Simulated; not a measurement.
# Co4Th2, revPBE +U: a self-consistent calculation at fixed positions

Program: an electronic-structure code (development build), plane waves with its own PAW datasets. The cell is a known structure type with other elements put in, at an estimated volume. It was generated, and needn't be a real material.

## Input

Lengths are in Å, energies in eV and positions fractional. Keys for the starting density, mixing and convergence are left out.

```yaml
crystal:
  lattice:
    - [3.96507938, 3.96507938, 0.0]
    - [5.94761907, 1.98253969, -4.82133218]
    - [1.98253969, 5.94761907, -4.82133218]
  atoms:
    - { symbol: Co, position: [0.25, 0.0, 0.5], spin: 3, spin_axis: [1.0, 0.0, 0.0] }
    - { symbol: Co, position: [0.75, 0.5, 0.0], spin: 3, spin_axis: [-0.5, 0.86602, 0.0] }
    - { symbol: Co, position: [0.25, 0.5, 0.0], spin: 3, spin_axis: [-0.49999, -0.86603, 0.0] }
    - { symbol: Co, position: [0.75, 0.0, 0.5], spin: 3, spin_axis: [1.0, 1.0e-05, 0.0] }
    - { symbol: Th, position: [0.0, 0.0, 0.0] }
    - { symbol: Th, position: [0.5, 0.5, 0.5] }
kpoints:
  mp_grid: { grid: [5, 4, 4], shift: [0.5, 0.0, 0.0] }
magnetization:
  noncollinear: true
  spin_orbit: false
scf:
  occupations: { method: fermi_dirac, width: 0.0806 }
hamiltonian:
  pseudopotentials: { kind: paw }
  xc: revpbe
  hubbard:
    projectors: all-electron-ortho-atomic
    sites: [{ species: Co, l: d, u_eff: 1.74 }]
basis:
  ecutwfc: 420
```

## Result

- Free energy: -47004.4978 eV per cell, -7834.0830 eV per atom (its zero depends on the PAW datasets)
- Energy extrapolated to zero smearing: -47004.4633 eV per cell
- Valence electrons: 92
- k-points at the start of the run: 80
- Spin: spinor wavefunctions
- Total spin moment of the cell: about (0.0, 0.0, 0.0) μB

Electrons near each atom are the smooth valence density's integral over a sphere (radii in Å: Co 1.39, Th 1.40). The spheres may overlap, only waves up to 11 Å⁻¹ are summed, and the values aren't ionic charges. The spin moments are the program's own, under a smooth weight round each atom that overlaps its neighbours', so an atom can show some of a neighbour's spin and they needn't add up to the total.

| Atom | Electrons | Spin moment (x, y, z), μB |
|---|---|---|
| Co 1 | 16.18 | 0.00, 1.60, 0.00 |
| Co 2 | 16.18 | 0.00, 1.60, 0.00 |
| Co 3 | 16.18 | 0.00, -1.60, 0.00 |
| Co 4 | 16.18 | 0.00, -1.60, 0.00 |
| Th 5 | 8.48 | 0.00, 0.00, 0.00 |
| Th 6 | 8.48 | 0.00, 0.00, 0.00 |

Eigenvalues of the Hubbard occupation matrices (spin and orbital together):

- Co 1 3d: 0.05 0.34 0.85 0.89 0.89 0.94 0.94 0.94 0.94 0.97
- Co 2 3d: 0.05 0.34 0.85 0.89 0.89 0.94 0.94 0.94 0.94 0.97
- Co 3 3d: 0.05 0.34 0.85 0.89 0.89 0.94 0.94 0.94 0.94 0.97
- Co 4 3d: 0.05 0.34 0.85 0.89 0.89 0.94 0.94 0.94 0.94 0.97

Long-wave Fourier components of the smooth valence density, as its integral over the cell times exp(-iG·r), in electrons:

| h k l | d, Å | Re | Im |
|---|---|---|---|
| 0 1 1 | 4.821 | -45.1 | 0.00 |
| 1 1 2 | 3.667 | 10.6 | 0.00 |
| 1 0 1 | 3.667 | 10.6 | 0.00 |
| 1 2 1 | 3.667 | 10.6 | 0.00 |
| 1 1 0 | 3.667 | 10.6 | 0.00 |
| 2 2 2 | 2.804 | -41.9 | 0.00 |
| 0 1 -1 | 2.804 | -41.9 | 0.00 |
| 1 2 3 | 2.497 | 4.91 | 0.00 |
| 1 0 -1 | 2.497 | 4.91 | 0.00 |
| 1 3 2 | 2.497 | 4.91 | 0.00 |
| 1 -1 0 | 2.497 | 4.91 | 0.00 |
| 2 1 1 | 2.424 | 48.7 | 0.00 |
| 2 3 3 | 2.424 | 48.7 | 0.00 |
| 0 0 2 | 2.424 | 48.7 | 0.00 |

This state isn't known to be the ground state.
